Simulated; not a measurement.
# Eu4Ni4Pb2, r2SCAN: a self-consistent calculation at fixed positions

Program: an electronic-structure code (development build), plane waves with its own PAW datasets. The cell is a known structure type with other elements put in, at an estimated volume. It was generated, and needn't be a real material.

## Input

Lengths are in Å, energies in eV and positions fractional. Keys for the starting density, mixing and convergence are left out.

```yaml
crystal:
  lattice:
    - [7.84108848, 0.0, 0.0]
    - [0.0, 7.84108848, 0.0]
    - [0.0, 0.0, 3.73150564]
  atoms:
    - { symbol: Eu, position: [0.1744, 0.6744, 0.5] }
    - { symbol: Eu, position: [0.3256, 0.1744, 0.5] }
    - { symbol: Eu, position: [0.8256, 0.3256, 0.5] }
    - { symbol: Eu, position: [0.6744, 0.8256, 0.5] }
    - { symbol: Ni, position: [0.3763, 0.8763, 0.0] }
    - { symbol: Ni, position: [0.1237, 0.3763, 0.0] }
    - { symbol: Ni, position: [0.6237, 0.1237, 0.0] }
    - { symbol: Ni, position: [0.8763, 0.6237, 0.0] }
    - { symbol: Pb, position: [0.0, 0.0, 0.0] }
    - { symbol: Pb, position: [0.5, 0.5, 0.0] }
kpoints:
  mp_grid: { grid: [3, 3, 5], shift: [0.5, 0.5, 0.0] }
magnetization:
  spin_polarized: true
scf:
  occupations: { method: fermi_dirac }
hamiltonian:
  pseudopotentials: { kind: paw }
  xc: r2scan
basis:
  ecutwfc: 500
```

## Result

- Free energy: -82345.8079 eV per cell, -8234.5808 eV per atom (its zero depends on the PAW datasets)
- Energy extrapolated to zero smearing: -82345.5686 eV per cell
- Valence electrons: 168
- k-points at the start of the run: 9
- Spin: collinear
- Total spin moment of the cell: about 26.9 μB

Electrons near each atom are the smooth valence density's integral over a sphere (radii in Å: Eu 1.40, Ni 1.38, Pb 1.40). The spheres may overlap, only waves up to 11 Å⁻¹ are summed, and the values aren't ionic charges. The spin moments are the program's own, from other spheres that don't overlap.

| Atom | Electrons | Spin moment, μB |
|---|---|---|
| Eu 1 | 14.81 | 6.69 |
| Eu 2 | 14.81 | 6.69 |
| Eu 3 | 14.81 | 6.69 |
| Eu 4 | 14.81 | 6.69 |
| Ni 5 | 17.43 | -0.34 |
| Ni 6 | 17.43 | -0.34 |
| Ni 7 | 17.43 | -0.34 |
| Ni 8 | 17.43 | -0.34 |
| Pb 9 | 12.12 | -0.01 |
| Pb 10 | 12.12 | -0.01 |

Long-wave Fourier components of the smooth valence density, as its integral over the cell times exp(-iG·r), in electrons:

| h k l | d, Å | Re | Im |
|---|---|---|---|
| 1 1 0 | 5.545 | -22.5 | 0.00 |
| 1 -1 0 | 5.545 | -22.5 | 0.00 |
| 0 2 0 | 3.921 | -7.55 | 0.00 |
| 2 0 0 | 3.921 | -7.55 | 0.00 |
| 0 0 1 | 3.732 | 32.5 | 0.00 |
| 1 2 0 | 3.507 | 9.24 | 0.00 |
| 1 -2 0 | 3.507 | -9.24 | 0.00 |
| 2 1 0 | 3.507 | -9.24 | 0.00 |
| 2 -1 0 | 3.507 | 9.24 | 0.00 |
| 1 1 1 | 3.096 | -4.33 | 0.00 |
| 1 1 -1 | 3.096 | -4.33 | 0.00 |
| 1 -1 1 | 3.096 | -4.33 | 0.00 |
| 1 -1 -1 | 3.096 | -4.33 | 0.00 |
| 2 2 0 | 2.772 | 25.9 | 0.00 |

This state isn't known to be the ground state.
